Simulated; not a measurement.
# La8Si8, a composed functional: a self-consistent calculation at fixed positions

Program: an electronic-structure code (development build), plane waves with its own PAW datasets. The cell is a slab in vacuum. It was generated, and needn't be a real material.

## Input

Lengths are in Å, energies in eV and positions fractional. Keys for the starting density, mixing and convergence are left out.

```yaml
crystal:
  lattice:
    - [3.89074, 0.0, 0.0]
    - [0.100346, 8.596542, 0.0]
    - [0.0, 0.0, 20.079239]
  atoms:
    - { symbol: La, position: [0.321695, 0.803603, 0.10257] }
    - { symbol: La, position: [0.428426, 0.830721, 0.420117] }
    - { symbol: La, position: [0.820414, 0.688521, 0.265782] }
    - { symbol: La, position: [0.865972, 0.647108, 0.56866] }
    - { symbol: La, position: [0.415218, 0.322335, 0.191609] }
    - { symbol: La, position: [0.40896, 0.299167, 0.510279] }
    - { symbol: La, position: [0.753724, 0.174507, 0.040906] }
    - { symbol: La, position: [0.840829, 0.176935, 0.355812] }
    - { symbol: Si, position: [0.347471, 0.965392, 0.242592] }
    - { symbol: Si, position: [0.430887, 0.972584, 0.564864] }
    - { symbol: Si, position: [0.727914, 0.532047, 0.121242] }
    - { symbol: Si, position: [0.79128, 0.527855, 0.405571] }
    - { symbol: Si, position: [0.323558, 0.458014, 0.049828] }
    - { symbol: Si, position: [0.379547, 0.47903, 0.344895] }
    - { symbol: Si, position: [0.809633, 0.990753, 0.200106] }
    - { symbol: Si, position: [0.913944, 0.998979, 0.503939] }
kpoints:
  mp_grid: { grid: [5, 2, 1], shift: [0.0, 0.0, 0.0] }
magnetization:
  spin_polarized: false
scf:
  occupations: { method: methfessel_paxton, width: 0.21 }
  lower_state_search: "off"
hamiltonian:
  pseudopotentials: { kind: paw }
  xc: { exchange: { b88: 0.14, pbe: 0.86 }, correlation: pbe }
basis:
  ecutwfc: 420
```

## Result

- Free energy: -55119.5192 eV per cell, -3444.9699 eV per atom (its zero depends on the PAW datasets)
- Energy extrapolated to zero smearing: -55119.5134 eV per cell
- Valence electrons: 120
- k-points at the start of the run: 6
- Spin: not polarised

Electrons near each atom are the smooth valence density's integral over a sphere (radii in Å: La 1.40, Si 1.40). The spheres may overlap, only waves up to 11 Å⁻¹ are summed, and the values aren't ionic charges.

| Atom | Electrons |
|---|---|
| La 1 | 8.27 |
| La 2 | 8.30 |
| La 3 | 8.30 |
| La 4 | 8.17 |
| La 5 | 8.33 |
| La 6 | 8.23 |
| La 7 | 8.20 |
| La 8 | 8.21 |
| Si 9 | 3.77 |
| Si 10 | 3.41 |
| Si 11 | 3.56 |
| Si 12 | 3.57 |
| Si 13 | 3.33 |
| Si 14 | 3.57 |
| Si 15 | 3.79 |
| Si 16 | 3.55 |

Long-wave Fourier components of the smooth valence density, as its integral over the cell times exp(-iG·r), in electrons:

| h k l | d, Å | Re | Im |
|---|---|---|---|
| 0 0 1 | 20.079 | -19.7 | -53.5 |
| 0 0 2 | 10.040 | 16.1 | -14.2 |
| 0 1 0 | 8.597 | 0.03 | 0.64 |
| 0 1 1 | 7.903 | 0.15 | -6.28 |
| 0 1 -1 | 7.903 | 0.80 | -5.09 |
| 0 0 3 | 6.693 | -9.58 | -4.83 |
| 0 1 2 | 6.530 | 5.45 | -1.76 |
| 0 1 -2 | 6.530 | -0.54 | -7.96 |
| 0 1 3 | 5.281 | -2.50 | -6.68 |
| 0 1 -3 | 5.281 | 4.27 | 2.67 |
| 0 0 4 | 5.020 | 1.73 | -14.1 |
| 0 1 4 | 4.335 | 2.82 | -4.52 |
| 0 1 -4 | 4.335 | 0.26 | -10.0 |
| 0 2 0 | 4.298 | -14.7 | -0.56 |

This state isn't known to be the ground state.
